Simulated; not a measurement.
# Re4Co4B4Pt4Si4, PBE: a self-consistent calculation at fixed positions

Program: an electronic-structure code (development build), plane waves with its own PAW datasets. The cell is a stack of two films. It was generated, and needn't be a real material.

## Input

Lengths are in Å, energies in eV and positions fractional. Keys for the starting density, mixing and convergence are left out.

```yaml
crystal:
  lattice:
    - [3.41642, -0.00435, 0.015014]
    - [-0.00796, 6.26254, -0.030036]
    - [0.052517, -0.057421, 12.171631]
  atoms:
    - { symbol: Re, position: [0.150921, 0.488853, 0.152638] }
    - { symbol: Re, position: [0.682585, 0.939091, 0.373929] }
    - { symbol: Re, position: [0.19826, 0.619194, 0.396331] }
    - { symbol: Re, position: [0.640975, 0.121066, 0.1325] }
    - { symbol: Co, position: [0.155497, 0.84823, 0.208048] }
    - { symbol: Co, position: [0.661561, 0.352324, 0.30853] }
    - { symbol: Co, position: [0.214555, 0.219708, 0.449663] }
    - { symbol: Co, position: [0.649965, 0.747362, 0.086985] }
    - { symbol: B, position: [0.195113, 0.916679, 0.03735] }
    - { symbol: B, position: [0.641977, 0.410411, 0.015996] }
    - { symbol: B, position: [0.176579, 0.20061, 0.269032] }
    - { symbol: B, position: [0.68703, 0.672489, 0.255208] }
    - { symbol: Pt, position: [0.11384, 0.837695, 0.857762] }
    - { symbol: Pt, position: [0.626919, 0.463147, 0.830729] }
    - { symbol: Pt, position: [0.622812, 0.353634, 0.599812] }
    - { symbol: Pt, position: [0.131816, 0.959857, 0.617479] }
    - { symbol: Si, position: [0.069565, 0.268414, 0.940238] }
    - { symbol: Si, position: [0.656726, 0.062949, 0.749198] }
    - { symbol: Si, position: [0.634684, 0.742282, 0.522525] }
    - { symbol: Si, position: [0.149652, 0.5834, 0.706338] }
kpoints:
  mp_grid: { grid: [5, 3, 2], shift: [0.5, 0.0, 0.5] }
magnetization:
  spin_polarized: false
scf:
  occupations: { method: fermi_dirac }
  lower_state_search: "off"
hamiltonian:
  pseudopotentials: { kind: paw }
  xc: pbe
basis:
  ecutwfc: 420
```

## Result

- Free energy: -117235.4771 eV per cell, -5861.7739 eV per atom (its zero depends on the PAW datasets)
- Energy extrapolated to zero smearing: -117235.2438 eV per cell
- Valence electrons: 228
- k-points at the start of the run: 15
- Spin: not polarised

Electrons near each atom are the smooth valence density's integral over a sphere (radii in Å: Re 1.40, Co 1.39, B 1.15, Pt 1.40, Si 1.40). The spheres may overlap, only waves up to 11 Å⁻¹ are summed, and the values aren't ionic charges.

| Atom | Electrons |
|---|---|
| Re 1 | 13.88 |
| Re 2 | 13.98 |
| Re 3 | 13.92 |
| Re 4 | 13.80 |
| Co 5 | 17.74 |
| Co 6 | 17.51 |
| Co 7 | 16.96 |
| Co 8 | 17.55 |
| B 9 | 2.91 |
| B 10 | 3.05 |
| B 11 | 3.07 |
| B 12 | 3.23 |
| Pt 13 | 17.03 |
| Pt 14 | 17.29 |
| Pt 15 | 17.03 |
| Pt 16 | 17.25 |
| Si 17 | 3.62 |
| Si 18 | 3.55 |
| Si 19 | 4.35 |
| Si 20 | 3.76 |

Long-wave Fourier components of the smooth valence density, as its integral over the cell times exp(-iG·r), in electrons:

| h k l | d, Å | Re | Im |
|---|---|---|---|
| 0 0 1 | 12.171 | -10.5 | -33.7 |
| 0 1 0 | 6.262 | -0.69 | 5.70 |
| 0 0 2 | 6.085 | -13.6 | -4.74 |
| 0 1 -1 | 5.590 | -7.65 | 29.2 |
| 0 1 1 | 5.547 | -1.38 | 25.1 |
| 0 1 -2 | 4.385 | 3.24 | 5.67 |
| 0 1 2 | 4.344 | 8.48 | -19.9 |
| 0 0 3 | 4.057 | -22.4 | -5.56 |
| 0 1 -3 | 3.420 | -4.22 | -12.7 |
| 1 0 0 | 3.416 | -5.75 | -2.03 |
| 0 1 3 | 3.390 | 9.88 | -6.69 |
| 1 0 1 | 3.297 | -0.85 | 17.4 |
| 1 0 -1 | 3.282 | -2.49 | 9.95 |
| 0 2 0 | 3.131 | -6.90 | 39.8 |

This state isn't known to be the ground state.
